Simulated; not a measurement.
# O6Ho2La, r2SCAN: a self-consistent calculation at fixed positions

Program: an electronic-structure code (development build), plane waves with its own PAW datasets. The cell is disordered. It was generated, and needn't be a real material.

## Input

Lengths are in Å, energies in eV and positions fractional. Keys for the starting density, mixing and convergence are left out.

```yaml
crystal:
  lattice:
    - [5.594184, 0.581076, 0.600398]
    - [-0.102301, 4.950745, -0.280228]
    - [-0.123682, 1.418236, 5.035756]
  atoms:
    - { symbol: O, position: [0.752494, 0.07739, 0.083204] }
    - { symbol: O, position: [0.669156, 0.746743, 0.370384] }
    - { symbol: O, position: [0.443893, 0.067155, 0.170995] }
    - { symbol: O, position: [0.249301, 0.086561, 0.927239] }
    - { symbol: O, position: [0.961106, 0.749708, 0.882184] }
    - { symbol: O, position: [0.99658, 0.457589, 0.130232] }
    - { symbol: Ho, position: [0.538012, 0.599122, 0.943514] }
    - { symbol: Ho, position: [0.185707, 0.656727, 0.466077] }
    - { symbol: La, position: [0.774836, 0.170864, 0.553754] }
kpoints:
  mp_grid: { grid: [3, 4, 4], shift: [0.0, 0.0, 0.0] }
magnetization:
  spin_polarized: false
scf:
  occupations: { method: fermi_dirac }
  lower_state_search: standard
hamiltonian:
  pseudopotentials: { kind: paw }
  xc: r2scan
basis:
  ecutwfc: 500
```

## Result

- Free energy: -32324.3458 eV per cell, -3591.5940 eV per atom (its zero depends on the PAW datasets)
- Energy extrapolated to zero smearing: -32323.9209 eV per cell
- Valence electrons: 89
- k-points at the start of the run: 26
- Spin: not polarised

Electrons near each atom are the smooth valence density's integral over a sphere (radii in Å: O 0.95, Ho 1.40, La 1.40). The spheres may overlap, only waves up to 11 Å⁻¹ are summed, and the values aren't ionic charges.

| Atom | Electrons |
|---|---|
| O 1 | 5.46 |
| O 2 | 5.50 |
| O 3 | 5.42 |
| O 4 | 5.38 |
| O 5 | 5.49 |
| O 6 | 5.46 |
| Ho 7 | 18.79 |
| Ho 8 | 18.84 |
| La 9 | 8.14 |

Long-wave Fourier components of the smooth valence density, as its integral over the cell times exp(-iG·r), in electrons:

| h k l | d, Å | Re | Im |
|---|---|---|---|
| 1 0 0 | 5.616 | -5.90 | -0.03 |
| 0 0 1 | 5.087 | 8.73 | -4.62 |
| 0 1 0 | 4.835 | -11.1 | 20.1 |
| 1 0 1 | 3.957 | -14.9 | 8.29 |
| 0 1 1 | 3.943 | -0.65 | -7.95 |
| 1 1 0 | 3.767 | 8.22 | 4.24 |
| 1 0 -1 | 3.608 | -13.4 | 9.84 |
| 1 -1 0 | 3.569 | -7.14 | 7.03 |
| 1 1 1 | 3.419 | -2.54 | -9.08 |
| 0 1 -1 | 3.186 | 2.51 | -3.81 |
| 1 -1 -1 | 3.064 | 18.0 | -17.3 |
| 2 0 0 | 2.808 | -0.58 | -12.9 |
| 1 -1 1 | 2.797 | 24.8 | 6.79 |
| 1 1 -1 | 2.745 | -8.61 | -25.9 |

This state isn't known to be the ground state.
